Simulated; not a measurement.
# AuCrS2, PBE: a self-consistent calculation at fixed positions

Program: an electronic-structure code (development build), plane waves with its own PAW datasets. The cell is strained, with displaced atoms. It was generated, and needn't be a real material.

## Input

Lengths are in Å, energies in eV and positions fractional. Keys for the starting density, mixing and convergence are left out.

```yaml
crystal:
  lattice:
    - [1.729202, 2.864604, 0.015944]
    - [-1.763919, 2.884648, 0.065504]
    - [-1.854166, 1.064838, 7.286027]
  atoms:
    - { symbol: Au, position: [0.827343, 0.352101, 0.500633] }
    - { symbol: Cr, position: [0.33573, 0.343646, 0.996718] }
    - { symbol: S, position: [0.937588, 0.11341, 0.818464] }
    - { symbol: S, position: [0.729642, 0.542908, 0.181705] }
kpoints:
  mp_grid: { grid: [6, 6, 3], shift: [0.0, 0.5, 0.0] }
magnetization:
  spin_polarized: false
scf:
  occupations: { method: fermi_dirac }
  lower_state_search: "off"
hamiltonian:
  pseudopotentials: { kind: paw }
  xc: pbe
basis:
  ecutwfc: 420
```

## Result

- Free energy: -18332.3897 eV per cell, -4583.0974 eV per atom (its zero depends on the PAW datasets)
- Energy extrapolated to zero smearing: -18332.2999 eV per cell
- Valence electrons: 45
- k-points at the start of the run: 54
- Spin: not polarised

Electrons near each atom are the smooth valence density's integral over a sphere (radii in Å: Au 1.40, Cr 1.40, S 1.32). The spheres may overlap, only waves up to 11 Å⁻¹ are summed, and the values aren't ionic charges.

| Atom | Electrons |
|---|---|
| Au 1 | 17.88 |
| Cr 2 | 13.63 |
| S 3 | 5.56 |
| S 4 | 5.52 |

Long-wave Fourier components of the smooth valence density, as its integral over the cell times exp(-iG·r), in electrons:

| h k l | d, Å | Re | Im |
|---|---|---|---|
| 0 0 1 | 7.243 | -0.15 | 0.33 |
| 0 0 2 | 3.622 | 19.5 | 0.32 |
| 0 1 1 | 2.987 | 3.87 | 5.00 |
| 1 0 0 | 2.938 | 2.58 | 5.60 |
| 1 0 -1 | 2.872 | -10.5 | -18.6 |
| 0 1 0 | 2.863 | -12.2 | -17.4 |
| 1 1 0 | 2.839 | 2.77 | -4.88 |
| 1 1 1 | 2.797 | -9.27 | 18.9 |
| 0 1 2 | 2.669 | -9.06 | -12.4 |
| 1 0 1 | 2.595 | -7.20 | -13.3 |
| 1 1 -1 | 2.512 | -5.87 | 13.5 |
| 1 0 -2 | 2.463 | -1.68 | -1.12 |
| 1 1 2 | 2.428 | -1.44 | 1.27 |
| 0 1 -1 | 2.425 | -0.46 | -1.75 |

This state isn't known to be the ground state.
